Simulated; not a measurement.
# AgNV3, PBEsol with spin-orbit coupling: a self-consistent calculation at fixed positions

Program: an electronic-structure code (development build), plane waves with its own PAW datasets. The cell is a known structure type with other elements put in, then strained and with its atoms displaced. It was generated, and needn't be a real material.

## Input

Lengths are in Å, energies in eV and positions fractional. Keys for the starting density, mixing and convergence are left out.

```yaml
crystal:
  lattice:
    - [4.074196, 0.013483, 0.004869]
    - [0.013483, 4.141475, 0.003242]
    - [0.004869, 0.003242, 4.090677]
  atoms:
    - { symbol: Ag, position: [0.001735, 0.999547, 0.984958] }
    - { symbol: "N", position: [0.526697, 0.511625, 0.50728] }
    - { symbol: V, position: [0.007265, 0.517443, 0.47893] }
    - { symbol: V, position: [0.487709, 0.986132, 0.511401] }
    - { symbol: V, position: [0.502056, 0.498123, 0.003737] }
kpoints:
  mp_grid: { grid: [5, 4, 5], shift: [0.0, 0.0, 0.5] }
magnetization:
  noncollinear: true
  spin_orbit: true
scf:
  occupations: { method: fermi_dirac, width: 0.0457 }
hamiltonian:
  pseudopotentials: { kind: paw_fr }
  xc: pbesol
basis:
  ecutwfc: 420
```

## Result

- Free energy: -16560.7404 eV per cell, -3312.1481 eV per atom (its zero depends on the PAW datasets)
- Energy extrapolated to zero smearing: -16560.7190 eV per cell
- Valence electrons: 63
- k-points at the start of the run: 51
- Spin: spinor wavefunctions, with every site's spin moment under 0.01 μB

Electrons near each atom are the smooth valence density's integral over a sphere (radii in Å: Ag 1.40, N 1.02, V 1.40). The spheres may overlap, only waves up to 11 Å⁻¹ are summed, and the values aren't ionic charges.

| Atom | Electrons |
|---|---|
| Ag 1 | 18.22 |
| N 2 | 5.05 |
| V 3 | 12.37 |
| V 4 | 12.32 |
| V 5 | 12.32 |

Long-wave Fourier components of the smooth valence density, as its integral over the cell times exp(-iG·r), in electrons:

| h k l | d, Å | Re | Im |
|---|---|---|---|
| 0 1 0 | 4.141 | 1.12 | 2.22 |
| 0 0 1 | 4.091 | 1.14 | 0.76 |
| 1 0 0 | 4.074 | 1.17 | -0.61 |
| 1 1 0 | 2.914 | 7.55 | -0.99 |
| 0 1 1 | 2.913 | 7.35 | 0.95 |
| 0 1 -1 | 2.908 | 7.24 | -4.77 |
| 1 -1 0 | 2.895 | 7.39 | -1.11 |
| 1 0 1 | 2.890 | 7.29 | -0.04 |
| 1 0 -1 | 2.883 | 7.31 | 0.86 |
| 1 1 1 | 2.377 | 27.9 | 1.97 |
| 1 1 -1 | 2.370 | 27.3 | -0.69 |
| 1 -1 1 | 2.364 | 27.6 | 1.64 |
| 1 -1 -1 | 2.362 | 27.7 | -1.01 |
| 0 2 0 | 2.071 | 28.3 | -0.38 |

This state isn't known to be the ground state.
